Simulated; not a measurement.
# CAs, LDA: a self-consistent calculation at fixed positions

Program: an electronic-structure code (development build), plane waves with its own PAW datasets. The system is an isolated atom, molecule or cluster in a periodic box.

## Input

Lengths are in Å, energies in eV and positions fractional. Keys for the starting density, mixing and convergence are left out.

```yaml
crystal:
  lattice:
    - [11.654515, 0.0, 0.0]
    - [0.0, 11.654515, 0.0]
    - [0.0, 0.0, 11.654515]
  atoms:
    - { symbol: C, position: [0.5, 0.5, 0.416867334], spin: -3.0 }
    - { symbol: As, position: [0.5, 0.5, 0.583132666], spin: 1.0 }
kpoints:
  mp_grid: { grid: [1, 1, 1], shift: [0.0, 0.0, 0.0] }
magnetization:
  spin_polarized: true
scf:
  occupations: { method: fermi_dirac }
  lower_state_search: "off"
hamiltonian:
  pseudopotentials: { kind: paw }
  xc: lda
basis:
  ecutwfc: 420
```

## Result

- Free energy: -5008.8046 eV per cell, -2504.4023 eV per atom (its zero depends on the PAW datasets)
- Valence electrons: 19
- Spin: collinear
- Total spin moment of the cell: about -1.0 μB

Electrons near each atom are the smooth valence density's integral over a sphere (radii in Å: C 1.06, As 1.40). The spheres may overlap, only waves up to 11 Å⁻¹ are summed, and the values aren't ionic charges. The spin moments are the program's own, from other spheres that don't overlap.

| Atom | Electrons | Spin moment, μB |
|---|---|---|
| C 1 | 3.16 | -0.38 |
| As 2 | 13.83 | -0.07 |

Long-wave Fourier components of the smooth valence density, as its integral over the cell times exp(-iG·r), in electrons:

| h k l | d, Å | Re | Im |
|---|---|---|---|
| 0 0 1 | 11.655 | -15.9 | 5.14 |
| 0 1 0 | 11.655 | -18.3 | 0.00 |
| 1 0 0 | 11.655 | -18.3 | 0.00 |
| 0 1 1 | 8.241 | 15.4 | -5.02 |
| 0 1 -1 | 8.241 | 15.4 | 5.02 |
| 1 0 1 | 8.241 | 15.4 | -5.02 |
| 1 0 -1 | 8.241 | 15.4 | 5.02 |
| 1 1 0 | 8.241 | 17.7 | 0.00 |
| 1 -1 0 | 8.241 | 17.7 | 0.00 |
| 1 1 1 | 6.729 | -14.8 | 4.90 |
| 1 1 -1 | 6.729 | -14.8 | -4.90 |
| 1 -1 1 | 6.729 | -14.8 | 4.90 |
| 1 -1 -1 | 6.729 | -14.8 | -4.90 |
| 0 0 2 | 5.827 | 8.37 | -8.32 |

This state isn't known to be the ground state.
